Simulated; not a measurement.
# Cl4Al2, PBE: a self-consistent calculation at fixed positions

Program: an electronic-structure code (development build), plane waves with its own PAW datasets. The cell is a known structure type with other elements put in, then strained and with its atoms displaced. It was generated, and needn't be a real material.

## Input

Lengths are in Å, energies in eV and positions fractional. Keys for the starting density, mixing and convergence are left out.

```yaml
crystal:
  lattice:
    - [0.004916, 0.001135, 5.474691]
    - [5.540875, 0.001792, 0.00497]
    - [2.769642, 5.147705, -2.733795]
  atoms:
    - { symbol: Cl, position: [0.097626, 0.104447, 0.194092] }
    - { symbol: Cl, position: [0.889673, 0.910246, 0.781221] }
    - { symbol: Cl, position: [0.38275, 0.291313, 0.789547] }
    - { symbol: Cl, position: [0.603339, 0.686559, 0.222923] }
    - { symbol: Al, position: [0.233828, 0.004325, 0.994934] }
    - { symbol: Al, position: [0.722241, 0.969965, 0.013468] }
kpoints:
  mp_grid: { grid: [4, 4, 4], shift: [0.0, 0.0, 0.5] }
magnetization:
  spin_polarized: false
scf:
  occupations: { method: fermi_dirac }
  lower_state_search: "off"
hamiltonian:
  pseudopotentials: { kind: paw }
  xc: pbe
basis:
  ecutwfc: 420
```

## Result

- Free energy: -5392.5023 eV per cell, -898.7504 eV per atom (its zero depends on the PAW datasets)
- Energy extrapolated to zero smearing: -5392.4184 eV per cell
- Valence electrons: 34
- k-points at the start of the run: 32
- Spin: not polarised

Electrons near each atom are the smooth valence density's integral over a sphere (radii in Å: Cl 1.28, Al 1.40). The spheres may overlap, only waves up to 11 Å⁻¹ are summed, and the values aren't ionic charges.

| Atom | Electrons |
|---|---|
| Cl 1 | 6.43 |
| Cl 2 | 6.41 |
| Cl 3 | 6.47 |
| Cl 4 | 6.49 |
| Al 5 | 3.64 |
| Al 6 | 3.49 |

Long-wave Fourier components of the smooth valence density, as its integral over the cell times exp(-iG·r), in electrons:

| h k l | d, Å | Re | Im |
|---|---|---|---|
| 0 0 1 | 5.147 | 8.51 | 0.00 |
| 0 1 1 | 4.880 | 8.62 | 0.39 |
| 0 1 0 | 4.878 | 8.39 | -0.32 |
| 1 0 0 | 4.835 | 0.14 | -0.08 |
| 1 0 -1 | 4.833 | -0.14 | -1.02 |
| 1 1 0 | 3.898 | -0.80 | -0.40 |
| 1 -1 -1 | 3.891 | -0.15 | -0.01 |
| 1 1 1 | 3.109 | -13.2 | -0.94 |
| 1 1 -1 | 3.106 | 12.9 | 0.23 |
| 1 -1 -2 | 3.104 | -13.2 | 0.09 |
| 1 -1 0 | 3.104 | 13.4 | 0.45 |
| 0 1 2 | 2.918 | -1.20 | -0.80 |
| 0 1 -1 | 2.917 | -0.56 | -1.29 |
| 1 0 1 | 2.908 | 0.68 | -0.27 |

This state isn't known to be the ground state.
